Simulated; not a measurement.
# Pt4Sb4Fe4, a composed functional: a self-consistent calculation at fixed positions

Program: an electronic-structure code (development build), plane waves with its own PAW datasets. The cell is strained, with displaced atoms. It was generated, and needn't be a real material.

## Input

Lengths are in Å, energies in eV and positions fractional. Keys for the starting density, mixing and convergence are left out.

```yaml
crystal:
  lattice:
    - [6.329425, -0.207638, 0.007533]
    - [-0.207638, 6.648453, 0.163835]
    - [0.007533, 0.163835, 6.471406]
  atoms:
    - { symbol: Pt, position: [0.998827, 0.995066, 0.984219] }
    - { symbol: Pt, position: [0.499091, 0.002486, 0.497333] }
    - { symbol: Pt, position: [0.49823, 0.49792, 0.016788] }
    - { symbol: Pt, position: [0.01525, 0.500792, 0.503477] }
    - { symbol: Sb, position: [0.389671, 0.364758, 0.378157] }
    - { symbol: Sb, position: [0.121134, 0.62063, 0.858744] }
    - { symbol: Sb, position: [0.879158, 0.11856, 0.635742] }
    - { symbol: Sb, position: [0.646401, 0.868678, 0.141576] }
    - { symbol: Fe, position: [0.617286, 0.63781, 0.633523] }
    - { symbol: Fe, position: [0.878382, 0.383384, 0.107767] }
    - { symbol: Fe, position: [0.11512, 0.87467, 0.365037] }
    - { symbol: Fe, position: [0.374653, 0.13707, 0.881331] }
kpoints:
  mp_grid: { grid: [3, 3, 3], shift: [0.5, 0.0, 0.5] }
magnetization:
  spin_polarized: false
scf:
  occupations: { method: gaussian, width: 0.0792 }
  lower_state_search: "off"
hamiltonian:
  pseudopotentials: { kind: paw }
  xc: { exchange: { rpw86: 0.4, pbe: 0.6 }, correlation: pbe }
basis:
  ecutwfc: 420
```

## Result

- Free energy: -94189.1337 eV per cell, -7849.0945 eV per atom (its zero depends on the PAW datasets)
- Energy extrapolated to zero smearing: -94189.0526 eV per cell
- Valence electrons: 196
- k-points at the start of the run: 14
- Spin: not polarised

Electrons near each atom are the smooth valence density's integral over a sphere (radii in Å: Pt 1.40, Sb 1.40, Fe 1.40). The spheres may overlap, only waves up to 11 Å⁻¹ are summed, and the values aren't ionic charges.

| Atom | Electrons |
|---|---|
| Pt 1 | 17.10 |
| Pt 2 | 16.99 |
| Pt 3 | 17.02 |
| Pt 4 | 16.97 |
| Sb 5 | 13.10 |
| Sb 6 | 13.08 |
| Sb 7 | 13.11 |
| Sb 8 | 13.07 |
| Fe 9 | 15.13 |
| Fe 10 | 15.18 |
| Fe 11 | 15.18 |
| Fe 12 | 15.15 |

Long-wave Fourier components of the smooth valence density, as its integral over the cell times exp(-iG·r), in electrons:

| h k l | d, Å | Re | Im |
|---|---|---|---|
| 0 1 0 | 6.632 | -0.18 | 0.66 |
| 0 0 1 | 6.465 | 1.00 | 1.43 |
| 1 0 0 | 6.320 | 1.27 | 0.23 |
| 0 1 1 | 4.750 | -1.22 | -5.73 |
| 1 -1 0 | 4.729 | 4.49 | -4.04 |
| 1 0 1 | 4.530 | 3.52 | 2.31 |
| 0 1 -1 | 4.518 | -3.36 | -5.95 |
| 1 0 -1 | 4.509 | 1.35 | 2.40 |
| 1 1 0 | 4.435 | -1.58 | 1.30 |
| 1 -1 -1 | 3.877 | 24.0 | -3.93 |
| 1 -1 1 | 3.760 | 16.6 | -1.49 |
| 1 1 1 | 3.722 | 20.4 | -5.04 |
| 1 1 -1 | 3.596 | 17.2 | 0.60 |
| 0 2 0 | 3.316 | 44.3 | 0.70 |

This state isn't known to be the ground state.
